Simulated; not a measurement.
# C6Li2Ho2, PBE: a self-consistent calculation at fixed positions

Program: an electronic-structure code (development build), plane waves with its own PAW datasets. The cell is a known structure type with other elements put in, at an estimated volume. It was generated, and needn't be a real material.

## Input

Lengths are in Å, energies in eV and positions fractional. Keys for the starting density, mixing and convergence are left out.

```yaml
crystal:
  lattice:
    - [3.62574664, 0.0, 3.62574664]
    - [0.0, 3.62574664, 0.0]
    - [3.62574664, 0.0, -3.62574664]
  atoms:
    - { symbol: C, position: [0.25, 0.0, 0.25] }
    - { symbol: C, position: [0.75, 0.0, 0.75] }
    - { symbol: C, position: [0.0, 0.5, 0.0] }
    - { symbol: C, position: [0.5, 0.5, 0.5] }
    - { symbol: C, position: [0.25, 0.0, 0.75] }
    - { symbol: C, position: [0.75, 0.0, 0.25] }
    - { symbol: Li, position: [0.0, 0.0, 0.0] }
    - { symbol: Li, position: [0.5, 0.0, 0.5] }
    - { symbol: Ho, position: [0.0, 0.5, 0.5], spin: 4.0 }
    - { symbol: Ho, position: [0.5, 0.5, 0.0], spin: -4.0 }
kpoints:
  mp_grid: { grid: [4, 5, 4], shift: [0.5, 0.0, 0.5] }
magnetization:
  spin_polarized: true
scf:
  occupations: { method: cold, width: 0.0419 }
hamiltonian:
  pseudopotentials: { kind: paw }
  xc: pbe
basis:
  ecutwfc: 420
```

## Result

- Free energy: -24536.6644 eV per cell, -2453.6664 eV per atom (its zero depends on the PAW datasets)
- Energy extrapolated to zero smearing: -24536.6648 eV per cell
- Valence electrons: 72
- k-points at the start of the run: 40 (the crystal's symmetry wasn't imposed)
- Spin: collinear
- Total spin moment of the cell: about 0.0 μB

Electrons near each atom are the smooth valence density's integral over a sphere (radii in Å: C 1.06, Li 1.40, Ho 1.40). The spheres may overlap, only waves up to 11 Å⁻¹ are summed, and the values aren't ionic charges. The spin moments are the program's own, from other spheres that don't overlap.

| Atom | Electrons | Spin moment, μB |
|---|---|---|
| C 1 | 3.44 | 0.00 |
| C 2 | 3.44 | 0.00 |
| C 3 | 3.44 | 0.00 |
| C 4 | 3.44 | 0.00 |
| C 5 | 3.44 | 0.00 |
| C 6 | 3.44 | 0.00 |
| Li 7 | 5.85 | 0.00 |
| Li 8 | 5.85 | 0.00 |
| Ho 9 | 19.09 | 3.71 |
| Ho 10 | 19.09 | -3.71 |

Long-wave Fourier components of the smooth valence density, as its integral over the cell times exp(-iG·r), in electrons:

| h k l | d, Å | Re | Im |
|---|---|---|---|
| 0 1 0 | 3.626 | -20.5 | 0.00 |
| 1 0 1 | 3.626 | -20.5 | 0.00 |
| 1 0 -1 | 3.626 | -20.5 | 0.00 |
| 0 0 2 | 2.564 | 23.7 | 0.00 |
| 1 1 1 | 2.564 | 23.7 | 0.00 |
| 1 1 -1 | 2.564 | 23.7 | 0.00 |
| 1 -1 1 | 2.564 | 23.7 | 0.00 |
| 1 -1 -1 | 2.564 | 23.7 | 0.00 |
| 2 0 0 | 2.564 | 23.7 | 0.00 |
| 0 1 2 | 2.093 | -23.9 | 0.00 |
| 0 1 -2 | 2.093 | -23.9 | 0.00 |
| 2 1 0 | 2.093 | -23.9 | 0.00 |
| 2 -1 0 | 2.093 | -23.9 | 0.00 |
| 0 2 0 | 1.813 | 24.1 | 0.00 |

This state isn't known to be the ground state. An open f shell has many self-consistent states, and a run often ends in a higher one.
